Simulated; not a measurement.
# Ir4B4Cu4, r2SCAN: a self-consistent calculation at fixed positions

Program: an electronic-structure code (development build), plane waves with its own PAW datasets. The cell is disordered. It was generated, and needn't be a real material.

## Input

Lengths are in Å, energies in eV and positions fractional. Keys for the starting density, mixing and convergence are left out.

```yaml
crystal:
  lattice:
    - [5.055048, 0.454623, -0.497416]
    - [-0.141824, 5.828989, 0.180344]
    - [0.663329, -2.061963, 4.798562]
  atoms:
    - { symbol: Ir, position: [0.757239, 0.554312, 0.919133] }
    - { symbol: Ir, position: [0.825056, 0.188606, 0.479563] }
    - { symbol: Ir, position: [0.622903, 0.031452, 0.005846] }
    - { symbol: Ir, position: [0.3293, 0.393026, 0.431035] }
    - { symbol: B, position: [0.977303, 0.246391, 0.117018] }
    - { symbol: B, position: [0.387995, 0.708354, 0.812617] }
    - { symbol: B, position: [0.203028, 0.016125, 0.842509] }
    - { symbol: B, position: [0.60839, 0.622947, 0.332302] }
    - { symbol: Cu, position: [0.956956, 0.779071, 0.537015] }
    - { symbol: Cu, position: [0.267947, 0.426047, 0.972786] }
    - { symbol: Cu, position: [0.088979, 0.854668, 0.126311] }
    - { symbol: Cu, position: [0.412247, 0.984654, 0.479302] }
kpoints:
  mp_grid: { grid: [4, 4, 4], shift: [0.5, 0.0, 0.0] }
magnetization:
  spin_polarized: false
scf:
  occupations: { method: fermi_dirac }
  lower_state_search: "off"
hamiltonian:
  pseudopotentials: { kind: paw }
  xc: r2scan
basis:
  ecutwfc: 500
```

## Result

- Free energy: -74940.9312 eV per cell, -6245.0776 eV per atom (its zero depends on the PAW datasets)
- Energy extrapolated to zero smearing: -74940.8315 eV per cell
- Valence electrons: 156
- k-points at the start of the run: 32
- Spin: not polarised

Electrons near each atom are the smooth valence density's integral over a sphere (radii in Å: Ir 1.40, B 1.15, Cu 1.40). The spheres may overlap, only waves up to 11 Å⁻¹ are summed, and the values aren't ionic charges.

| Atom | Electrons |
|---|---|
| Ir 1 | 16.16 |
| Ir 2 | 16.17 |
| Ir 3 | 16.10 |
| Ir 4 | 16.12 |
| B 5 | 2.86 |
| B 6 | 2.95 |
| B 7 | 2.90 |
| B 8 | 2.66 |
| Cu 9 | 18.71 |
| Cu 10 | 18.88 |
| Cu 11 | 19.15 |
| Cu 12 | 18.88 |

Long-wave Fourier components of the smooth valence density, as its integral over the cell times exp(-iG·r), in electrons:

| h k l | d, Å | Re | Im |
|---|---|---|---|
| 0 1 0 | 5.416 | 10.3 | 5.84 |
| 1 0 0 | 5.088 | 4.25 | -8.55 |
| 0 0 1 | 4.897 | -2.49 | -8.39 |
| 0 1 -1 | 4.559 | -16.7 | 15.4 |
| 1 1 0 | 3.839 | -3.70 | 30.1 |
| 1 -1 0 | 3.590 | 1.07 | -13.0 |
| 1 0 1 | 3.575 | -10.3 | -4.67 |
| 1 0 -1 | 3.484 | 9.75 | 1.44 |
| 1 1 -1 | 3.452 | -6.54 | 12.9 |
| 1 -1 1 | 3.342 | 5.61 | 8.32 |
| 0 1 1 | 3.109 | -18.3 | -9.13 |
| 0 2 -1 | 2.855 | 11.7 | -0.49 |
| 1 1 1 | 2.720 | 6.28 | -7.38 |
| 0 2 0 | 2.708 | 15.4 | 23.6 |

This state isn't known to be the ground state.
